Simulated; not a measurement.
# O8Rb4Li2V2, r2SCAN: a self-consistent calculation at fixed positions

Program: an electronic-structure code (development build), plane waves with its own PAW datasets. The cell is a slab in vacuum. It was generated, and needn't be a real material.

## Input

Lengths are in Å, energies in eV and positions fractional. Keys for the starting density, mixing and convergence are left out.

```yaml
crystal:
  lattice:
    - [6.834358, 0.0, 0.0]
    - [2.810296, -9.681814, 0.0]
    - [0.0, 0.0, 20.67202623]
  atoms:
    - { symbol: O, position: [0.045033, 0.463569, 0.58128613] }
    - { symbol: O, position: [0.548263, 0.039479, 0.5258279] }
    - { symbol: O, position: [0.168832, 0.598789, 0.48070692] }
    - { symbol: O, position: [0.697457, 0.194145, 0.41118369] }
    - { symbol: Rb, position: [0.952546, 0.780541, 0.58881631] }
    - { symbol: Rb, position: [0.732228, 0.492513, 0.44283273] }
    - { symbol: O, position: [0.179161, 0.324527, 0.45913523] }
    - { symbol: O, position: [0.58064, 0.751645, 0.5137391] }
    - { symbol: Li, position: [0.319412, 0.744958, 0.45425104] }
    - { symbol: Li, position: [0.498187, 0.208348, 0.48135667] }
    - { symbol: O, position: [0.48581, 0.373633, 0.53857613] }
    - { symbol: O, position: [0.200872, 0.926548, 0.50758514] }
    - { symbol: Rb, position: [0.924571, 0.190843, 0.55560718] }
    - { symbol: Rb, position: [0.850507, 0.873908, 0.42077303] }
    - { symbol: V, position: [0.219439, 0.442834, 0.51382066] }
    - { symbol: V, position: [0.428766, 0.900463, 0.54462365] }
kpoints:
  mp_grid: { grid: [3, 2, 1], shift: [0.5, 0.0, 0.0] }
magnetization:
  spin_polarized: false
scf:
  occupations: { method: fermi_dirac }
  lower_state_search: "off"
hamiltonian:
  pseudopotentials: { kind: paw }
  xc: r2scan
efield:
  axis: 3
  dipole_correction: true
  amplitude: 0.241
basis:
  ecutwfc: 500
```

## Result

- Free energy: -23911.5528 eV per cell, -1494.4721 eV per atom (its zero depends on the PAW datasets)
- Energy extrapolated to zero smearing: -23911.3553 eV per cell
- Valence electrons: 116
- k-points at the start of the run: 4
- Spin: not polarised

Electrons near each atom are the smooth valence density's integral over a sphere (radii in Å: O 0.95, Rb 1.40, Li 1.40, V 1.40). The spheres may overlap, only waves up to 11 Å⁻¹ are summed, and the values aren't ionic charges.

| Atom | Electrons |
|---|---|
| O 1 | 5.58 |
| O 2 | 5.59 |
| O 3 | 5.77 |
| O 4 | 5.38 |
| Rb 5 | 7.45 |
| Rb 6 | 7.44 |
| O 7 | 5.67 |
| O 8 | 5.70 |
| Li 9 | 2.77 |
| Li 10 | 3.47 |
| O 11 | 5.61 |
| O 12 | 5.71 |
| Rb 13 | 7.44 |
| Rb 14 | 7.44 |
| V 15 | 14.38 |
| V 16 | 13.77 |

Long-wave Fourier components of the smooth valence density, as its integral over the cell times exp(-iG·r), in electrons:

| h k l | d, Å | Re | Im |
|---|---|---|---|
| 0 0 1 | 20.672 | -108 | 4.51 |
| 0 0 2 | 10.336 | 87.9 | -8.46 |
| 0 1 0 | 9.682 | -3.50 | 1.93 |
| 0 1 1 | 8.768 | 0.65 | -0.80 |
| 0 1 -1 | 8.768 | 6.80 | -2.47 |
| 0 1 2 | 7.066 | 0.53 | -1.41 |
| 0 1 -2 | 7.066 | -9.02 | 3.34 |
| 0 0 3 | 6.891 | -60.5 | 11.4 |
| 1 0 0 | 6.564 | -0.42 | -7.74 |
| 1 1 0 | 6.311 | -11.7 | 12.0 |
| 1 0 1 | 6.256 | 8.60 | 11.6 |
| 1 0 -1 | 6.256 | -4.19 | 7.54 |
| 1 1 1 | 6.036 | 13.8 | -15.1 |
| 1 1 -1 | 6.036 | 9.09 | -5.39 |

This state isn't known to be the ground state.
